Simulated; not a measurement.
# Si2Ir2, PBE +U: a self-consistent calculation at fixed positions

Program: an electronic-structure code (development build), plane waves with its own PAW datasets. The cell is a crystal's, with a point defect. It was generated, and needn't be a real material.

## Input

Lengths are in Å, energies in eV and positions fractional. Keys for the starting density, mixing and convergence are left out.

```yaml
crystal:
  lattice:
    - [-0.006789, 4.106108, 0.031464]
    - [4.111411, -0.006789, 0.053835]
    - [1.986083, 2.010952, -4.977394]
  atoms:
    - { symbol: Si, position: [0.383711, 0.384686, 0.25476] }
    - { symbol: Si, position: [0.63669, 0.605882, 0.731733] }
    - { symbol: Ir, position: [0.686771, 0.241604, 0.533991], spin: 1, spin_axis: [0.76777, 0.46714, 0.43852] }
    - { symbol: Ir, position: [0.223338, 0.759029, 0.515028], spin: 1, spin_axis: [0.28517, 0.60065, -0.74693] }
kpoints:
  mp_grid: { grid: [5, 5, 4], shift: [0.5, 0.5, 0.0] }
magnetization:
  noncollinear: true
  spin_orbit: false
scf:
  occupations: { method: fermi_dirac }
hamiltonian:
  pseudopotentials: { kind: paw }
  xc: pbe
  hubbard:
    projectors: all-electron-ortho-atomic
    sites: [{ species: Ir, l: d, u_eff: 0.77 }]
basis:
  ecutwfc: 420
```

## Result

- Free energy: -25141.7097 eV per cell, -6285.4274 eV per atom (its zero depends on the PAW datasets)
- Energy extrapolated to zero smearing: -25141.6942 eV per cell
- Valence electrons: 42
- k-points at the start of the run: 100
- Spin: spinor wavefunctions, with every site's spin moment under 0.01 μB

Electrons near each atom are the smooth valence density's integral over a sphere (radii in Å: Si 1.40, Ir 1.40). The spheres may overlap, only waves up to 11 Å⁻¹ are summed, and the values aren't ionic charges.

| Atom | Electrons |
|---|---|
| Si 1 | 3.63 |
| Si 2 | 4.28 |
| Ir 3 | 16.29 |
| Ir 4 | 16.19 |

Eigenvalues of the Hubbard occupation matrices (spin and orbital together):

- Ir 3 5d: 0.73 0.73 0.81 0.81 0.82 0.82 0.84 0.84 0.88 0.88
- Ir 4 5d: 0.73 0.73 0.81 0.81 0.82 0.82 0.83 0.83 0.88 0.88

Long-wave Fourier components of the smooth valence density, as the integral over the cell of the density times exp(-iG·r), in electrons:

| h k l | d, Å | Re | Im |
|---|---|---|---|
| 0 0 1 | 5.018 | -27.8 | 4.27 |
| 0 1 0 | 3.839 | -1.40 | -0.07 |
| 1 0 0 | 3.821 | -5.10 | -0.61 |
| 1 0 1 | 3.780 | -0.91 | 0.18 |
| 0 1 1 | 3.769 | -1.79 | -0.18 |
| 1 -1 0 | 2.910 | -16.6 | -5.70 |
| 1 1 1 | 2.900 | -17.1 | -2.41 |
| 0 1 -1 | 2.629 | -0.88 | -0.24 |
| 1 0 -1 | 2.613 | 3.76 | 1.15 |
| 1 0 2 | 2.574 | 1.11 | -0.01 |
| 0 1 2 | 2.562 | 0.04 | 0.43 |
| 1 1 0 | 2.543 | 15.7 | 4.47 |
| 1 -1 1 | 2.526 | 16.2 | 2.21 |
| 0 0 2 | 2.509 | 14.3 | -4.97 |

This state isn't known to be the ground state.
